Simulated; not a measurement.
# H8Cd8, PBEsol: a self-consistent calculation at fixed positions

Program: an electronic-structure code (development build), plane waves with its own PAW datasets. The cell is a known structure type with other elements put in, at an estimated volume. It was generated, and needn't be a real material.

## Input

Lengths are in Å, energies in eV and positions fractional. Keys for the starting density, mixing and convergence are left out.

```yaml
crystal:
  lattice:
    - [-3.416216, 4.986744, 3.693846]
    - [4.006072, -4.986744, 3.693846]
    - [3.416216, 4.986744, -3.693846]
  atoms:
    - { symbol: H, position: [0.2321, 0.4986, 0.9265] }
    - { symbol: H, position: [0.4279, 0.0014, 0.2335] }
    - { symbol: H, position: [0.7679, 0.5014, 0.0735] }
    - { symbol: H, position: [0.5721, 0.9986, 0.7665] }
    - { symbol: H, position: [0.4376, 0.5198, 0.2794] }
    - { symbol: H, position: [0.7596, 0.9802, 0.4178] }
    - { symbol: H, position: [0.5624, 0.4802, 0.7206] }
    - { symbol: H, position: [0.2404, 0.0198, 0.5822] }
    - { symbol: Cd, position: [0.2282, 0.4942, 0.7334] }
    - { symbol: Cd, position: [0.2392, 0.0058, 0.234] }
    - { symbol: Cd, position: [0.7718, 0.5058, 0.2666] }
    - { symbol: Cd, position: [0.7608, 0.9942, 0.766] }
    - { symbol: Cd, position: [0.2494, 0.5256, 0.2796] }
    - { symbol: Cd, position: [0.754, 0.9744, 0.2238] }
    - { symbol: Cd, position: [0.7506, 0.4744, 0.7204] }
    - { symbol: Cd, position: [0.246, 0.0256, 0.7762] }
kpoints:
  mp_grid: { grid: [3, 4, 3], shift: [0.0, 0.0, 0.0] }
magnetization:
  spin_polarized: false
scf:
  occupations: { method: fermi_dirac }
  lower_state_search: "off"
hamiltonian:
  pseudopotentials: { kind: paw }
  xc: pbesol
basis:
  ecutwfc: 420
```

## Result

- Free energy: -65578.4099 eV per cell, -4098.6506 eV per atom (its zero depends on the PAW datasets)
- Energy extrapolated to zero smearing: -65578.3377 eV per cell
- Valence electrons: 168
- k-points at the start of the run: 19
- Spin: not polarised

Electrons near each atom are the smooth valence density's integral over a sphere (radii in Å: H 0.66, Cd 1.40). The spheres may overlap, only waves up to 11 Å⁻¹ are summed, and the values aren't ionic charges.

| Atom | Electrons |
|---|---|
| H 1 | 0.87 |
| H 2 | 0.87 |
| H 3 | 0.87 |
| H 4 | 0.87 |
| H 5 | 0.87 |
| H 6 | 0.87 |
| H 7 | 0.87 |
| H 8 | 0.87 |
| Cd 9 | 18.95 |
| Cd 10 | 18.95 |
| Cd 11 | 18.95 |
| Cd 12 | 18.95 |
| Cd 13 | 18.95 |
| Cd 14 | 18.95 |
| Cd 15 | 18.95 |
| Cd 16 | 18.95 |

Long-wave Fourier components of the smooth valence density, as its integral over the cell times exp(-iG·r), in electrons:

| h k l | d, Å | Re | Im |
|---|---|---|---|
| 0 0 1 | 5.942 | -0.99 | 0.00 |
| 1 -1 0 | 5.942 | 1.00 | 0.00 |
| 0 1 -1 | 5.936 | 5.29 | 0.00 |
| 1 0 0 | 5.936 | 5.29 | 0.00 |
| 1 -1 1 | 4.987 | 0.77 | 0.00 |
| 1 -1 -1 | 3.699 | 2.73 | 0.00 |
| 1 1 -1 | 3.694 | -0.30 | 0.00 |
| 1 -2 1 | 3.679 | -0.15 | 0.00 |
| 1 0 1 | 3.679 | 0.15 | 0.00 |
| 0 1 -2 | 3.542 | 0.15 | 0.00 |
| 2 -1 0 | 3.542 | -0.14 | 0.00 |
| 0 1 1 | 3.234 | 22.3 | 0.00 |
| 1 -2 0 | 3.234 | 22.4 | 0.00 |
| 0 2 -1 | 3.231 | 3.56 | 0.00 |

This state isn't known to be the ground state.
